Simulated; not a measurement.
# Li2Ca2N2, PBE: a self-consistent calculation at fixed positions

Program: an electronic-structure code (development build), plane waves with its own PAW datasets. The cell is a known structure type with other elements put in, at an estimated volume, with no exact symmetry. It was generated, and needn't be a real material. It carries a charge of -2 e.

## Input

Lengths are in Å, energies in eV and positions fractional. Keys for the starting density, mixing and convergence are left out.

```yaml
crystal:
  lattice:
    - [3.5061834, 0.01829542, 0.0002669]
    - [0.01829542, 3.53346387, -0.03295894]
    - [0.00056503, -0.06977639, 7.5051284]
  atoms:
    - { symbol: Li, position: [0.008942, 0.492939, 0.085606] }
    - { symbol: Li, position: [0.520022, 0.973705, 0.930019] }
    - { symbol: Ca, position: [0.991509, 0.475817, 0.644439] }
    - { symbol: Ca, position: [0.510353, 0.993355, 0.361428] }
    - { symbol: "N", position: [0.005069, 0.52287, 0.342516] }
    - { symbol: "N", position: [0.489124, 0.00569, 0.672994] }
kpoints:
  mp_grid: { grid: [5, 5, 3], shift: [0.0, 0.5, 0.0] }
magnetization:
  spin_polarized: false
scf:
  occupations: { method: fermi_dirac }
  lower_state_search: "off"
hamiltonian:
  pseudopotentials: { kind: paw }
  xc: pbe
total_charge: -2
basis:
  ecutwfc: 420
```

## Result

- Free energy: -4800.9886 eV per cell, -800.1648 eV per atom (its zero depends on the PAW datasets)
- Energy extrapolated to zero smearing: -4800.9652 eV per cell
- Valence electrons: 38
- k-points at the start of the run: 38
- Spin: not polarised

Electrons near each atom are the smooth valence density's integral over a sphere (radii in Å: Li 1.40, Ca 1.40, N 1.02). The spheres may overlap, only waves up to 11 Å⁻¹ are summed, and the values aren't ionic charges.

| Atom | Electrons |
|---|---|
| Li 1 | 3.23 |
| Li 2 | 3.21 |
| Ca 3 | 8.91 |
| Ca 4 | 8.89 |
| N 5 | 4.86 |
| N 6 | 4.84 |

Long-wave Fourier components of the smooth valence density, as the integral over the cell of the density times exp(-iG·r), in electrons:

| h k l | d, Å | Re | Im |
|---|---|---|---|
| 0 0 1 | 7.504 | -11.4 | 0.22 |
| 0 0 2 | 3.752 | -4.41 | 0.25 |
| 0 1 0 | 3.533 | 0.08 | -0.02 |
| 1 0 0 | 3.506 | 0.02 | 0.50 |
| 0 1 -1 | 3.220 | -1.15 | 1.34 |
| 1 0 1 | 3.177 | -0.22 | 0.82 |
| 1 0 -1 | 3.176 | -0.26 | -1.08 |
| 0 1 1 | 3.174 | 1.46 | -0.58 |
| 0 1 -2 | 2.596 | 1.79 | -7.01 |
| 1 0 2 | 2.562 | -0.51 | -7.05 |
| 1 0 -2 | 2.561 | 0.26 | 7.30 |
| 0 1 2 | 2.549 | -1.59 | 7.30 |
| 1 1 0 | 2.502 | -18.7 | -0.47 |
| 0 0 3 | 2.501 | 14.7 | -1.40 |

This state isn't known to be the ground state.
